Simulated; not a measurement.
# O4Mo2, r2SCAN: a self-consistent calculation at fixed positions

Program: an electronic-structure code (development build), plane waves with its own PAW datasets. The cell is strained, with displaced atoms. It was generated, and needn't be a real material.

## Input

Lengths are in Å, energies in eV and positions fractional. Keys for the starting density, mixing and convergence are left out.

```yaml
crystal:
  lattice:
    - [4.846552, -0.004912, -0.010657]
    - [-0.004912, 4.841643, 0.00149]
    - [-0.006186, 0.000865, 2.819907]
  atoms:
    - { symbol: O, position: [0.290195, 0.262151, 0.956055], spin: 0.0 }
    - { symbol: O, position: [0.21361, 0.811497, 0.58506], spin: 0.0 }
    - { symbol: O, position: [0.702763, 0.723163, 0.938938], spin: 0.0 }
    - { symbol: O, position: [0.810801, 0.217326, 0.505065], spin: 0.0 }
    - { symbol: Mo, position: [0.015698, 0.997806, 0.95741], spin: 2.0 }
    - { symbol: Mo, position: [0.52329, 0.492049, 0.533483], spin: 2.0 }
kpoints:
  mp_grid: { grid: [4, 4, 6], shift: [0.0, 0.0, 0.0] }
magnetization:
  spin_polarized: true
scf:
  occupations: { method: fermi_dirac }
hamiltonian:
  pseudopotentials: { kind: paw }
  xc: r2scan
basis:
  ecutwfc: 500
```

## Result

- Free energy: -12209.5081 eV per cell, -2034.9180 eV per atom (its zero depends on the PAW datasets)
- Energy extrapolated to zero smearing: -12209.4741 eV per cell
- Valence electrons: 52
- k-points at the start of the run: 52
- Spin: collinear
- Total spin moment of the cell: about 0.4 μB

Electrons near each atom are the smooth valence density's integral over a sphere (radii in Å: O 0.95, Mo 1.40). The spheres may overlap, only waves up to 11 Å⁻¹ are summed, and the values aren't ionic charges. The spin moments are the program's own, from other spheres that don't overlap.

| Atom | Electrons | Spin moment, μB |
|---|---|---|
| O 1 | 5.85 | 0.02 |
| O 2 | 5.95 | -0.02 |
| O 3 | 5.87 | 0.03 |
| O 4 | 5.85 | -0.02 |
| Mo 5 | 14.07 | -0.13 |
| Mo 6 | 13.31 | 0.37 |

Long-wave Fourier components of the smooth valence density, as the integral over the cell of the density times exp(-iG·r), in electrons:

| h k l | d, Å | Re | Im |
|---|---|---|---|
| 1 0 0 | 4.846 | 0.34 | 0.21 |
| 0 1 0 | 4.842 | 1.79 | -0.77 |
| 1 -1 0 | 3.429 | 18.4 | -2.98 |
| 1 1 0 | 3.422 | 17.6 | -3.77 |
| 0 0 1 | 2.820 | 0.05 | 8.57 |
| 1 0 -1 | 2.442 | 5.95 | -2.12 |
| 0 1 1 | 2.437 | 6.62 | 1.67 |
| 0 1 -1 | 2.436 | 10.6 | 0.12 |
| 1 0 1 | 2.433 | 8.70 | -1.79 |
| 2 0 0 | 2.423 | -1.01 | -2.28 |
| 0 2 0 | 2.421 | -1.58 | 1.23 |
| 1 -1 -1 | 2.182 | 10.2 | -3.02 |
| 1 1 -1 | 2.179 | -12.9 | -1.49 |
| 1 -1 1 | 2.174 | 12.8 | 3.11 |

This state isn't known to be the ground state.
